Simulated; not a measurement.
# C2Cl6F6Si2, r2SCAN: a self-consistent calculation at fixed positions

Program: an electronic-structure code (development build), plane waves with its own PAW datasets. The cell is strained, with displaced atoms. It was generated, and needn't be a real material.

## Input

Lengths are in Å, energies in eV and positions fractional. Keys for the starting density, mixing and convergence are left out.

```yaml
crystal:
  lattice:
    - [5.880826, 4.674334, 0.040538]
    - [5.904047, -4.703152, 0.053063]
    - [0.249075, 0.007571, -6.165423]
  atoms:
    - { symbol: C, position: [0.348359, 0.354479, 0.248751] }
    - { symbol: C, position: [0.652841, 0.647959, 0.750948] }
    - { symbol: Cl, position: [0.300591, 0.952906, 0.184073] }
    - { symbol: Cl, position: [0.04645, 0.700951, 0.802146] }
    - { symbol: Cl, position: [0.701048, 0.049213, 0.801536] }
    - { symbol: Cl, position: [0.935685, 0.307344, 0.201599] }
    - { symbol: F, position: [0.366982, 0.376632, 0.035951] }
    - { symbol: F, position: [0.621081, 0.634801, 0.981258] }
    - { symbol: Cl, position: [0.174324, 0.170157, 0.648692] }
    - { symbol: Cl, position: [0.825035, 0.81743, 0.365446] }
    - { symbol: Si, position: [0.184281, 0.195901, 0.317478] }
    - { symbol: Si, position: [0.800083, 0.808676, 0.677759] }
    - { symbol: F, position: [0.518546, 0.299441, 0.309928] }
    - { symbol: F, position: [0.714596, 0.480735, 0.68571] }
    - { symbol: F, position: [0.480162, 0.710844, 0.680788] }
    - { symbol: F, position: [0.291721, 0.521701, 0.326835] }
kpoints:
  mp_grid: { grid: [3, 3, 3], shift: [0.5, 0.5, 0.5] }
magnetization:
  spin_polarized: false
scf:
  occupations: { method: gaussian, width: 0.0123 }
  lower_state_search: "off"
hamiltonian:
  pseudopotentials: { kind: paw }
  xc: r2scan
basis:
  ecutwfc: 500
```

## Result

- Free energy: -13148.1485 eV per cell, -821.7593 eV per atom (its zero depends on the PAW datasets)
- Energy extrapolated to zero smearing: -13148.1485 eV per cell
- Valence electrons: 100
- k-points at the start of the run: 14
- Spin: not polarised

Electrons near each atom are the smooth valence density's integral over a sphere (radii in Å: C 1.06, Cl 1.28, F 0.96, Si 1.40). The spheres may overlap, only waves up to 11 Å⁻¹ are summed, and the values aren't ionic charges.

| Atom | Electrons |
|---|---|
| C 1 | 5.81 |
| C 2 | 5.41 |
| Cl 3 | 6.30 |
| Cl 4 | 6.33 |
| Cl 5 | 6.35 |
| Cl 6 | 6.31 |
| F 7 | 6.91 |
| F 8 | 6.79 |
| Cl 9 | 6.29 |
| Cl 10 | 6.38 |
| Si 11 | 4.42 |
| Si 12 | 4.92 |
| F 13 | 6.92 |
| F 14 | 6.90 |
| F 15 | 6.86 |
| F 16 | 6.90 |

Long-wave Fourier components of the smooth valence density, as its integral over the cell times exp(-iG·r), in electrons:

| h k l | d, Å | Re | Im |
|---|---|---|---|
| 0 1 0 | 7.354 | -15.0 | 0.85 |
| 1 0 0 | 7.319 | -14.2 | 0.43 |
| 0 0 1 | 6.167 | 0.26 | -0.14 |
| 1 1 0 | 5.889 | -3.55 | -0.64 |
| 0 1 1 | 4.769 | -21.8 | 1.33 |
| 1 0 1 | 4.769 | -22.6 | 0.47 |
| 1 -1 0 | 4.689 | 23.9 | 0.34 |
| 0 1 -1 | 4.684 | 15.9 | -1.91 |
| 1 0 -1 | 4.665 | 14.0 | -1.36 |
| 1 1 1 | 4.330 | 14.0 | -1.34 |
| 1 1 -1 | 4.192 | -12.8 | 0.21 |
| 1 -1 1 | 3.737 | -0.26 | -0.72 |
| 1 -1 -1 | 3.728 | 0.14 | 0.11 |
| 0 2 0 | 3.677 | -7.81 | 0.43 |

This state isn't known to be the ground state.
